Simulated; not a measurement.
# Zn12FeHg, r2SCAN: a self-consistent calculation at fixed positions

Program: an electronic-structure code (development build), plane waves with its own PAW datasets. The cell is a crystal's, with a point defect. It was generated, and needn't be a real material.

## Input

Lengths are in Å, energies in eV and positions fractional. Keys for the starting density, mixing and convergence are left out.

```yaml
crystal:
  lattice:
    - [3.667404, 3.816729, 4.078755]
    - [3.673048, -3.813654, 4.070776]
    - [3.072531, -0.006513, -4.052483]
  atoms:
    - { symbol: Zn, position: [0.953661, 0.011826, 0.974132] }
    - { symbol: Fe, position: [0.978787, 0.983619, 0.528207] }
    - { symbol: Zn, position: [0.608879, 0.62342, 0.983818] }
    - { symbol: Zn, position: [0.441598, 0.42291, 0.085733] }
    - { symbol: Zn, position: [0.282381, 0.187584, 0.339663] }
    - { symbol: Zn, position: [0.776327, 0.765945, 0.63436] }
    - { symbol: Hg, position: [0.403857, 0.780573, 0.326213] }
    - { symbol: Zn, position: [0.198272, 0.650973, 0.708388] }
    - { symbol: Zn, position: [0.601614, 0.225119, 0.718799] }
    - { symbol: Zn, position: [0.765502, 0.412775, 0.346573] }
    - { symbol: Zn, position: [0.364255, 0.995372, 0.849334] }
    - { symbol: Zn, position: [0.034092, 0.633144, 0.221865] }
    - { symbol: Zn, position: [0.662471, 0.961818, 0.20814] }
    - { symbol: Zn, position: [0.988068, 0.308565, 0.803507] }
kpoints:
  mp_grid: { grid: [3, 3, 4], shift: [0.0, 0.0, 0.0] }
magnetization:
  spin_polarized: false
scf:
  occupations: { method: gaussian, width: 0.0205 }
  lower_state_search: "off"
hamiltonian:
  pseudopotentials: { kind: paw }
  xc: r2scan
basis:
  ecutwfc: 500
```

## Result

- Free energy: -58217.4761 eV per cell, -4158.3912 eV per atom (its zero depends on the PAW datasets)
- Energy extrapolated to zero smearing: -58217.4751 eV per cell
- Valence electrons: 180
- k-points at the start of the run: 19
- Spin: not polarised

Electrons near each atom are the smooth valence density's integral over a sphere (radii in Å: Zn 1.40, Fe 1.40, Hg 1.40). The spheres may overlap, only waves up to 11 Å⁻¹ are summed, and the values aren't ionic charges.

| Atom | Electrons |
|---|---|
| Zn 1 | 11.60 |
| Fe 2 | 15.89 |
| Zn 3 | 11.91 |
| Zn 4 | 11.81 |
| Zn 5 | 11.26 |
| Zn 6 | 11.47 |
| Hg 7 | 18.98 |
| Zn 8 | 11.36 |
| Zn 9 | 11.38 |
| Zn 10 | 11.40 |
| Zn 11 | 11.37 |
| Zn 12 | 11.29 |
| Zn 13 | 11.61 |
| Zn 14 | 11.37 |

Long-wave Fourier components of the smooth valence density, as its integral over the cell times exp(-iG·r), in electrons:

| h k l | d, Å | Re | Im |
|---|---|---|---|
| 1 0 0 | 6.227 | -4.06 | 4.69 |
| 0 1 0 | 6.226 | 13.1 | 14.6 |
| 1 1 0 | 5.386 | 11.8 | -4.94 |
| 0 0 1 | 4.995 | -1.15 | -6.20 |
| 1 0 -1 | 4.125 | -9.65 | -15.6 |
| 0 1 -1 | 4.116 | -20.7 | -13.4 |
| 1 1 -1 | 4.063 | 5.29 | -8.01 |
| 1 -1 0 | 3.815 | 4.87 | 1.58 |
| 0 1 1 | 3.708 | 0.45 | 1.45 |
| 1 0 1 | 3.702 | -16.4 | 15.3 |
| 1 1 1 | 3.361 | -4.80 | 4.51 |
| 2 1 0 | 3.249 | 6.55 | 12.1 |
| 1 2 0 | 3.249 | -2.10 | 2.26 |
| 2 0 0 | 3.114 | 13.7 | 10.2 |

This state isn't known to be the ground state.
